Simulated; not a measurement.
# SbNiZr, a composed functional: a self-consistent calculation at fixed positions

Program: an electronic-structure code (development build), plane waves with its own PAW datasets. The cell is a known structure type with other elements put in, then strained and with its atoms displaced. It was generated, and needn't be a real material.

## Input

Lengths are in Å, energies in eV and positions fractional. Keys for the starting density, mixing and convergence are left out.

```yaml
crystal:
  lattice:
    - [-0.00888, 3.03885, 3.08772]
    - [2.915218, 0.043883, 3.034957]
    - [2.924471, 2.995341, 0.034629]
  atoms:
    - { symbol: Sb, position: [0.99504, 0.084248, 0.94025], spin: 0.0 }
    - { symbol: Ni, position: [0.227942, 0.235887, 0.275075], spin: 2.0 }
    - { symbol: Zr, position: [0.462346, 0.492899, 0.473635], spin: 0.0 }
kpoints:
  mp_grid: { grid: [3, 3, 3], shift: [0, 0, 0] }
magnetization:
  spin_polarized: true
scf:
  occupations: { method: fermi_dirac }
hamiltonian:
  pseudopotentials: { kind: paw }
  xc:
    exchange: pbe
    correlation: pbe
    exx: { coeff: 0.468, omega: 0.146 }
basis:
  ecutwfc: 420
```

## Result

The hybrid ran on the mesh above. Its free energy and density were then corrected to a 5×5×5 mesh, by adding the change that a PBE run showed between the two meshes.

- Free energy: -16518.1556 eV per cell, -5506.0519 eV per atom (its zero depends on the PAW datasets)
- Valence electrons: 45
- k-points at the start of the run: 14
- Spin: collinear, with every site's spin moment under 0.01 μB

Electrons near each atom are the smooth valence density's integral over a sphere (radii in Å: Sb 1.40, Ni 1.38, Zr 1.40). The spheres may overlap, only waves up to 11 Å⁻¹ are summed, and the values aren't ionic charges.

| Atom | Electrons |
|---|---|
| Sb 1 | 13.56 |
| Ni 2 | 18.47 |
| Zr 3 | 10.18 |

Long-wave Fourier components of the smooth valence density, as its integral over the cell times exp(-iG·r), in electrons:

| h k l | d, Å | Re | Im |
|---|---|---|---|
| 1 0 0 | 3.488 | 5.32 | -15.9 |
| 1 1 1 | 3.474 | 2.72 | 10.4 |
| 0 0 1 | 3.423 | 0.19 | -11.9 |
| 0 1 0 | 3.409 | 3.06 | -19.8 |
| 1 1 0 | 3.043 | 0.05 | -5.76 |
| 1 0 1 | 2.994 | -0.26 | 6.08 |
| 0 1 1 | 2.924 | 0.54 | 0.82 |
| 2 1 1 | 2.166 | 20.2 | 4.02 |
| 1 0 -1 | 2.115 | 19.9 | 1.40 |
| 0 1 -1 | 2.104 | 17.9 | -2.60 |
| 1 2 1 | 2.102 | 18.8 | -0.43 |
| 1 1 2 | 2.092 | 19.6 | 2.48 |
| 1 -1 0 | 2.092 | 19.5 | 4.47 |
| 2 1 0 | 1.843 | -1.13 | 5.47 |

This state isn't known to be the ground state.
